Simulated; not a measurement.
# Si4Ag4Ce2, PBE +U: a self-consistent calculation at fixed positions

Program: an electronic-structure code (development build), plane waves with its own PAW datasets. The cell is a known structure type with other elements put in, at an estimated volume. It was generated, and needn't be a real material.

## Input

Lengths are in Å, energies in eV and positions fractional. Keys for the starting density, mixing and convergence are left out.

```yaml
crystal:
  lattice:
    - [4.20664312, 4.20664312, 0.0]
    - [6.30996518, 2.10332206, -5.33820247]
    - [2.10332206, 6.30996518, -5.33820247]
  atoms:
    - { symbol: Si, position: [0.256, 0.122, 0.122] }
    - { symbol: Si, position: [0.756, 0.622, 0.622] }
    - { symbol: Si, position: [0.244, 0.378, 0.378] }
    - { symbol: Si, position: [0.744, 0.878, 0.878] }
    - { symbol: Ag, position: [0.25, 0.0, 0.5] }
    - { symbol: Ag, position: [0.75, 0.5, 0.0] }
    - { symbol: Ag, position: [0.25, 0.5, 0.0] }
    - { symbol: Ag, position: [0.75, 0.0, 0.5] }
    - { symbol: Ce, position: [0.0, 0.0, 0.0], spin: 1.0 }
    - { symbol: Ce, position: [0.5, 0.5, 0.5], spin: -1.0 }
kpoints:
  mp_grid: { grid: [5, 4, 4], shift: [0.5, 0.0, 0.0] }
magnetization:
  spin_polarized: true
scf:
  occupations: { method: fermi_dirac, width: 0.0262 }
hamiltonian:
  pseudopotentials: { kind: paw }
  xc: pbe
  hubbard:
    projectors: all-electron-ortho-atomic
    sites: [{ species: Ce, l: f, u_eff: 6.1 }]
basis:
  ecutwfc: 420
```

## Result

- Free energy: -46058.8813 eV per cell, -4605.8881 eV per atom (its zero depends on the PAW datasets)
- Energy extrapolated to zero smearing: -46058.8783 eV per cell
- Valence electrons: 116
- k-points at the start of the run: 27
- Spin: collinear
- Total spin moment of the cell: about 0.0 μB

Electrons near each atom are the smooth valence density's integral over a sphere (radii in Å: Si 1.40, Ag 1.40, Ce 1.40). The spheres may overlap, only waves up to 11 Å⁻¹ are summed, and the values aren't ionic charges. The spin moments are the program's own, from other spheres that don't overlap.

| Atom | Electrons | Spin moment, μB |
|---|---|---|
| Si 1 | 3.49 | 0.00 |
| Si 2 | 3.49 | 0.00 |
| Si 3 | 3.49 | 0.00 |
| Si 4 | 3.49 | 0.00 |
| Ag 5 | 18.38 | 0.00 |
| Ag 6 | 18.38 | 0.00 |
| Ag 7 | 18.38 | 0.00 |
| Ag 8 | 18.38 | 0.00 |
| Ce 9 | 9.30 | 0.99 |
| Ce 10 | 9.30 | -0.99 |

Long-wave Fourier components of the smooth valence density, as its integral over the cell times exp(-iG·r), in electrons:

| h k l | d, Å | Re | Im |
|---|---|---|---|
| 0 1 1 | 5.338 | -48.4 | 0.00 |
| 1 0 1 | 3.914 | 7.60 | 0.00 |
| 1 1 0 | 3.914 | 7.60 | 0.00 |
| 1 1 2 | 3.914 | 7.59 | 0.00 |
| 1 2 1 | 3.914 | 7.59 | 0.00 |
| 0 1 -1 | 2.974 | -37.1 | 0.00 |
| 2 2 2 | 2.974 | -37.1 | 0.00 |
| 1 0 -1 | 2.717 | 9.61 | 0.00 |
| 1 -1 0 | 2.717 | 9.61 | 0.00 |
| 1 2 3 | 2.717 | 9.60 | 0.00 |
| 1 3 2 | 2.717 | 9.60 | 0.00 |
| 0 2 2 | 2.669 | 50.1 | 0.00 |
| 0 0 2 | 2.598 | 51.7 | 0.00 |
| 2 1 1 | 2.598 | 51.7 | 0.00 |

This state isn't known to be the ground state. An open f shell has many self-consistent states, and a run often ends in a higher one.
